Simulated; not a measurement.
# Si2C6, PBE: a self-consistent calculation at fixed positions

Program: an electronic-structure code (development build), plane waves with its own PAW datasets. The cell is a known structure type with other elements put in, then strained and with its atoms displaced. It was generated, and needn't be a real material.

## Input

Lengths are in Å, energies in eV and positions fractional. Keys for the starting density, mixing and convergence are left out.

```yaml
crystal:
  lattice:
    - [2.781111, 0.017398, -0.021546]
    - [1.362523, -4.236124, 0.09151]
    - [0.054111, 0.159426, -6.631851]
  atoms:
    - { symbol: Si, position: [0.72434, 0.480439, 0.779502] }
    - { symbol: Si, position: [0.231325, 0.492351, 0.243823] }
    - { symbol: C, position: [0.448671, 0.15313, 0.756019] }
    - { symbol: C, position: [0.584362, 0.786969, 0.197522] }
    - { symbol: C, position: [0.062671, 0.764575, 0.961262] }
    - { symbol: C, position: [0.862806, 0.301609, 0.403887] }
    - { symbol: C, position: [0.797699, 0.298178, 0.086432] }
    - { symbol: C, position: [0.06899, 0.782819, 0.556283] }
kpoints:
  mp_grid: { grid: [7, 4, 3], shift: [0.5, 0.0, 0.5] }
magnetization:
  spin_polarized: false
scf:
  occupations: { method: fermi_dirac }
  lower_state_search: "off"
hamiltonian:
  pseudopotentials: { kind: paw }
  xc: pbe
basis:
  ecutwfc: 420
```

## Result

- Free energy: -2753.5308 eV per cell, -344.1913 eV per atom (its zero depends on the PAW datasets)
- Energy extrapolated to zero smearing: -2753.4619 eV per cell
- Valence electrons: 32
- k-points at the start of the run: 43
- Spin: not polarised

Electrons near each atom are the smooth valence density's integral over a sphere (radii in Å: Si 1.40, C 1.06). The spheres may overlap, only waves up to 11 Å⁻¹ are summed, and the values aren't ionic charges.

| Atom | Electrons |
|---|---|
| Si 1 | 3.95 |
| Si 2 | 5.25 |
| C 3 | 3.47 |
| C 4 | 3.61 |
| C 5 | 3.39 |
| C 6 | 3.50 |
| C 7 | 3.68 |
| C 8 | 3.12 |

Long-wave Fourier components of the smooth valence density, as its integral over the cell times exp(-iG·r), in electrons:

| h k l | d, Å | Re | Im |
|---|---|---|---|
| 0 0 1 | 6.625 | 2.19 | -1.67 |
| 0 1 0 | 4.241 | -2.61 | 0.16 |
| 0 1 -1 | 3.652 | -0.87 | -1.47 |
| 0 1 1 | 3.497 | 0.16 | 2.88 |
| 0 0 2 | 3.313 | -1.00 | -1.21 |
| 0 1 -2 | 2.674 | -1.81 | 2.34 |
| 1 0 0 | 2.652 | 1.69 | 2.08 |
| 1 1 0 | 2.633 | 1.75 | 0.23 |
| 0 1 2 | 2.552 | 1.22 | 1.08 |
| 1 0 1 | 2.488 | 1.53 | 0.38 |
| 1 1 -1 | 2.447 | 3.45 | 0.82 |
| 1 1 1 | 2.446 | -3.55 | -0.56 |
| 1 0 -1 | 2.437 | -3.34 | 0.95 |
| 0 0 3 | 2.208 | -0.97 | -1.30 |

This state isn't known to be the ground state.
